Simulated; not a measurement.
# Pa4, r2SCAN: a self-consistent calculation at fixed positions

Program: an electronic-structure code (development build), plane waves with its own PAW datasets. The cell is strained, with displaced atoms. It was generated, and needn't be a real material.

## Input

Lengths are in Å, energies in eV and positions fractional. Keys for the starting density, mixing and convergence are left out.

```yaml
crystal:
  lattice:
    - [-2.074995, 1.960866, 4.810149]
    - [3.968562, -0.004656, 3.135341]
    - [-0.030928, 3.811988, 0.031846]
  atoms:
    - { symbol: Pa, position: [0.021711, 0.981504, 0.984375] }
    - { symbol: Pa, position: [0.00658, 0.522602, 0.493522] }
    - { symbol: Pa, position: [0.485524, 0.270473, 0.734153] }
    - { symbol: Pa, position: [0.50039, 0.750662, 0.223137] }
kpoints:
  mp_grid: { grid: [4, 4, 5], shift: [0.5, 0.5, 0.0] }
magnetization:
  spin_polarized: false
scf:
  occupations: { method: fermi_dirac, width: 0.0109 }
  lower_state_search: "off"
hamiltonian:
  pseudopotentials: { kind: paw }
  xc: r2scan
basis:
  ecutwfc: 500
```

## Result

- Free energy: -54630.0843 eV per cell, -13657.5211 eV per atom (its zero depends on the PAW datasets)
- Energy extrapolated to zero smearing: -54630.0826 eV per cell
- Valence electrons: 52
- k-points at the start of the run: 40
- Spin: not polarised

Electrons near each atom are the smooth valence density's integral over a sphere (radii in Å: Pa 1.40). The spheres may overlap, only waves up to 11 Å⁻¹ are summed, and the values aren't ionic charges.

| Atom | Electrons |
|---|---|
| Pa 1 | 10.05 |
| Pa 2 | 10.08 |
| Pa 3 | 10.02 |
| Pa 4 | 10.09 |

Long-wave Fourier components of the smooth valence density, as its integral over the cell times exp(-iG·r), in electrons:

| h k l | d, Å | Re | Im |
|---|---|---|---|
| 1 0 0 | 5.038 | -0.05 | -2.39 |
| 0 1 0 | 4.884 | -1.07 | 2.35 |
| 1 1 0 | 4.076 | 0.35 | 1.20 |
| 1 0 1 | 3.592 | 0.14 | -0.20 |
| 0 0 1 | 3.538 | 0.40 | 0.41 |
| 1 -1 0 | 3.124 | 0.96 | -1.68 |
| 1 1 1 | 3.019 | 0.01 | -1.35 |
| 0 1 -1 | 3.010 | 0.11 | 1.09 |
| 1 -1 1 | 2.783 | 15.6 | 1.88 |
| 0 1 1 | 2.740 | 15.2 | 0.95 |
| 2 0 1 | 2.549 | -0.43 | -0.52 |
| 2 1 0 | 2.522 | 0.22 | 0.25 |
| 2 0 0 | 2.519 | 12.3 | -0.55 |
| 1 0 -1 | 2.492 | -0.56 | -0.41 |

This state isn't known to be the ground state.
